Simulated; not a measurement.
# Re2O12Sr4Zn2, PBEsol: a self-consistent calculation at fixed positions

Program: an electronic-structure code (development build), plane waves with its own PAW datasets. The cell is disordered. It was generated, and needn't be a real material.

## Input

Lengths are in Å, energies in eV and positions fractional. Keys for the starting density, mixing and convergence are left out.

```yaml
crystal:
  lattice:
    - [5.748705, -0.659394, -0.126186]
    - [0.627465, 6.299297, -0.349146]
    - [-0.181948, 0.087404, 6.819534]
  atoms:
    - { symbol: Re, position: [0.864522, 0.305491, 0.627145] }
    - { symbol: Re, position: [0.152699, 0.707329, 0.687691] }
    - { symbol: O, position: [0.123029, 0.016292, 0.077157] }
    - { symbol: O, position: [0.520339, 0.892402, 0.107262] }
    - { symbol: O, position: [0.903549, 0.612905, 0.453539] }
    - { symbol: O, position: [0.854465, 0.949762, 0.472718] }
    - { symbol: O, position: [0.645363, 0.448584, 0.128755] }
    - { symbol: O, position: [0.345038, 0.629339, 0.246645] }
    - { symbol: O, position: [0.121725, 0.811178, 0.207902] }
    - { symbol: O, position: [0.077838, 0.209997, 0.912077] }
    - { symbol: O, position: [0.8495, 0.748111, 0.151627] }
    - { symbol: O, position: [0.858539, 0.108342, 0.059437] }
    - { symbol: O, position: [0.721341, 0.471614, 0.881524] }
    - { symbol: O, position: [0.59957, 0.231752, 0.289125] }
    - { symbol: Sr, position: [0.375883, 0.336758, 0.676975] }
    - { symbol: Sr, position: [0.751399, 0.848817, 0.815837] }
    - { symbol: Sr, position: [0.435131, 0.929525, 0.437725] }
    - { symbol: Sr, position: [0.095633, 0.34295, 0.258596] }
    - { symbol: Zn, position: [0.413217, 0.621772, 0.97912] }
    - { symbol: Zn, position: [0.338829, 0.998198, 0.884782] }
kpoints:
  mp_grid: { grid: [3, 3, 3], shift: [0.5, 0.5, 0.0] }
magnetization:
  spin_polarized: false
scf:
  occupations: { method: fermi_dirac }
  lower_state_search: "off"
hamiltonian:
  pseudopotentials: { kind: paw }
  xc: pbesol
basis:
  ecutwfc: 420
```

## Result

- Free energy: -48700.2471 eV per cell, -2435.0124 eV per atom (its zero depends on the PAW datasets)
- Energy extrapolated to zero smearing: -48700.0098 eV per cell
- Valence electrons: 166
- k-points at the start of the run: 14
- Spin: not polarised

Electrons near each atom are the smooth valence density's integral over a sphere (radii in Å: Re 1.40, O 0.95, Sr 1.40, Zn 1.40). The spheres may overlap, only waves up to 11 Å⁻¹ are summed, and the values aren't ionic charges.

| Atom | Electrons |
|---|---|
| Re 1 | 13.29 |
| Re 2 | 13.69 |
| O 3 | 5.65 |
| O 4 | 5.59 |
| O 5 | 5.44 |
| O 6 | 5.40 |
| O 7 | 5.35 |
| O 8 | 5.59 |
| O 9 | 5.48 |
| O 10 | 5.57 |
| O 11 | 5.36 |
| O 12 | 5.43 |
| O 13 | 5.52 |
| O 14 | 5.35 |
| Sr 15 | 8.48 |
| Sr 16 | 8.46 |
| Sr 17 | 8.38 |
| Sr 18 | 8.30 |
| Zn 19 | 12.25 |
| Zn 20 | 12.32 |

Long-wave Fourier components of the smooth valence density, as its integral over the cell times exp(-iG·r), in electrons:

| h k l | d, Å | Re | Im |
|---|---|---|---|
| 0 0 1 | 6.807 | 16.5 | 4.65 |
| 0 1 0 | 6.333 | 3.22 | 10.5 |
| 1 0 0 | 5.780 | 4.27 | -5.29 |
| 0 1 -1 | 4.746 | 2.87 | 8.67 |
| 0 1 1 | 4.534 | 9.94 | 4.07 |
| 1 0 -1 | 4.520 | -16.3 | -9.79 |
| 1 -1 0 | 4.303 | -12.0 | 1.65 |
| 1 0 1 | 4.300 | -9.07 | -4.15 |
| 1 1 0 | 4.236 | 12.8 | -11.1 |
| 1 1 -1 | 3.710 | 6.96 | -18.1 |
| 1 -1 -1 | 3.648 | 14.2 | 7.49 |
| 1 -1 1 | 3.627 | 20.4 | 0.83 |
| 1 1 1 | 3.492 | 13.6 | -20.4 |
| 0 0 2 | 3.404 | -2.61 | -8.14 |

This state isn't known to be the ground state.
